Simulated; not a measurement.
# Pb2F2Cu2, r2SCAN +U: a self-consistent calculation at fixed positions

Program: an electronic-structure code (development build), plane waves with its own PAW datasets. The cell is a known structure type with other elements put in, at an estimated volume. It was generated, and needn't be a real material.

## Input

Lengths are in Å, energies in eV and positions fractional. Keys for the starting density, mixing and convergence are left out.

```yaml
crystal:
  lattice:
    - [3.84855535, 0.0, 0.0]
    - [0.0, 3.84855535, 0.0]
    - [0.0, 0.0, 6.77668191]
  atoms:
    - { symbol: Pb, position: [0.0, 0.5, 0.2] }
    - { symbol: Pb, position: [0.5, 0.0, 0.8] }
    - { symbol: F, position: [0.0, 0.0, 0.0] }
    - { symbol: F, position: [0.5, 0.5, 0.0] }
    - { symbol: Cu, position: [0.0, 0.5, 0.65] }
    - { symbol: Cu, position: [0.5, 0.0, 0.35] }
kpoints:
  mp_grid: { grid: [5, 5, 3], shift: [0.5, 0.5, 0.5] }
magnetization:
  spin_polarized: true
scf:
  occupations: { method: fermi_dirac }
hamiltonian:
  pseudopotentials: { kind: paw }
  xc: r2scan
  hubbard:
    projectors: all-electron-ortho-atomic
    sites: [{ species: Cu, l: d, u_eff: 2.06 }]
basis:
  ecutwfc: 500
```

## Result

- Free energy: -38720.6596 eV per cell, -6453.4433 eV per atom (its zero depends on the PAW datasets)
- Energy extrapolated to zero smearing: -38720.6466 eV per cell
- Valence electrons: 80
- k-points at the start of the run: 12
- Spin: collinear, with every site's spin moment under 0.01 μB

Electrons near each atom are the smooth valence density's integral over a sphere (radii in Å: Pb 1.40, F 0.96, Cu 1.40). The spheres may overlap, only waves up to 11 Å⁻¹ are summed, and the values aren't ionic charges.

| Atom | Electrons |
|---|---|
| Pb 1 | 11.96 |
| Pb 2 | 11.96 |
| F 3 | 6.78 |
| F 4 | 6.78 |
| Cu 5 | 18.28 |
| Cu 6 | 18.28 |

Long-wave Fourier components of the smooth valence density, as its integral over the cell times exp(-iG·r), in electrons:

| h k l | d, Å | Re | Im |
|---|---|---|---|
| 0 0 1 | 6.777 | -0.38 | 0.00 |
| 0 0 2 | 3.388 | -11.7 | 0.00 |
| 0 1 1 | 3.346 | 0.00 | -9.01 |
| 0 1 -1 | 3.346 | 0.00 | 9.01 |
| 1 0 1 | 3.346 | 0.00 | 9.01 |
| 1 0 -1 | 3.346 | 0.00 | -9.01 |
| 1 1 0 | 2.721 | -30.8 | 0.00 |
| 1 -1 0 | 2.721 | -30.8 | 0.00 |
| 0 1 2 | 2.543 | 0.00 | 32.8 |
| 0 1 -2 | 2.543 | 0.00 | -32.8 |
| 1 0 2 | 2.543 | 0.00 | -32.8 |
| 1 0 -2 | 2.543 | 0.00 | 32.8 |
| 1 1 1 | 2.525 | 21.8 | 0.00 |
| 1 1 -1 | 2.525 | 21.8 | 0.00 |

This state isn't known to be the ground state.
